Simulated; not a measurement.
# F4Au2Cl2, PBE with spin-orbit coupling: a self-consistent calculation at fixed positions

Program: an electronic-structure code (development build), plane waves with its own PAW datasets. The cell is a known structure type with other elements put in, then strained and with its atoms displaced. It was generated, and needn't be a real material.

## Input

Lengths are in Å, energies in eV and positions fractional. Keys for the starting density, mixing and convergence are left out.

```yaml
crystal:
  lattice:
    - [3.308861, -0.041557, -0.036177]
    - [1.715769, -5.124008, -0.091336]
    - [0.078951, -0.1083, -7.273565]
  atoms:
    - { symbol: F, position: [0.631563, 0.769882, 0.94778] }
    - { symbol: F, position: [0.383464, 0.24666, 0.448642] }
    - { symbol: F, position: [0.353013, 0.220989, 0.041163] }
    - { symbol: F, position: [0.652182, 0.767156, 0.544477] }
    - { symbol: Au, position: [0.1169, 0.841201, 0.743364] }
    - { symbol: Au, position: [0.917975, 0.158003, 0.252703] }
    - { symbol: Cl, position: [0.865835, 0.348577, 0.752792] }
    - { symbol: Cl, position: [0.124848, 0.693032, 0.243338] }
kpoints:
  mp_grid: { grid: [6, 4, 3], shift: [0.0, 0.0, 0.5] }
magnetization:
  noncollinear: true
  spin_orbit: true
scf:
  occupations: { method: fermi_dirac }
hamiltonian:
  pseudopotentials: { kind: paw_fr }
  xc: pbe
basis:
  ecutwfc: 420
```

## Result

- Free energy: -31756.8566 eV per cell, -3969.6071 eV per atom (its zero depends on the PAW datasets)
- Energy extrapolated to zero smearing: -31756.6866 eV per cell
- Valence electrons: 80
- k-points at the start of the run: 38
- Spin: spinor wavefunctions, with every site's spin moment under 0.01 μB

Electrons near each atom are the smooth valence density's integral over a sphere (radii in Å: F 0.96, Au 1.40, Cl 1.28). The spheres may overlap, only waves up to 11 Å⁻¹ are summed, and the values aren't ionic charges.

| Atom | Electrons |
|---|---|
| F 1 | 6.58 |
| F 2 | 6.59 |
| F 3 | 6.57 |
| F 4 | 6.59 |
| Au 5 | 17.47 |
| Au 6 | 17.53 |
| Cl 7 | 6.01 |
| Cl 8 | 6.07 |

Long-wave Fourier components of the smooth valence density, as its integral over the cell times exp(-iG·r), in electrons:

| h k l | d, Å | Re | Im |
|---|---|---|---|
| 0 0 1 | 7.270 | -0.61 | 0.17 |
| 0 1 0 | 5.100 | 14.7 | 0.72 |
| 0 1 1 | 4.233 | -22.3 | -1.41 |
| 0 1 -1 | 4.120 | 23.0 | 0.80 |
| 0 0 2 | 3.635 | -15.6 | 0.23 |
| 1 1 0 | 3.169 | 6.62 | -2.01 |
| 1 0 0 | 3.124 | 9.87 | -1.52 |
| 0 1 2 | 3.001 | -5.81 | -1.16 |
| 1 1 1 | 2.937 | 0.29 | -1.83 |
| 0 1 -2 | 2.921 | -8.99 | 0.02 |
| 1 0 1 | 2.882 | 3.48 | -2.48 |
| 1 1 -1 | 2.874 | -2.86 | -1.69 |
| 1 0 -1 | 2.859 | -3.86 | 0.48 |
| 0 2 0 | 2.550 | -29.7 | 0.99 |

This state isn't known to be the ground state.
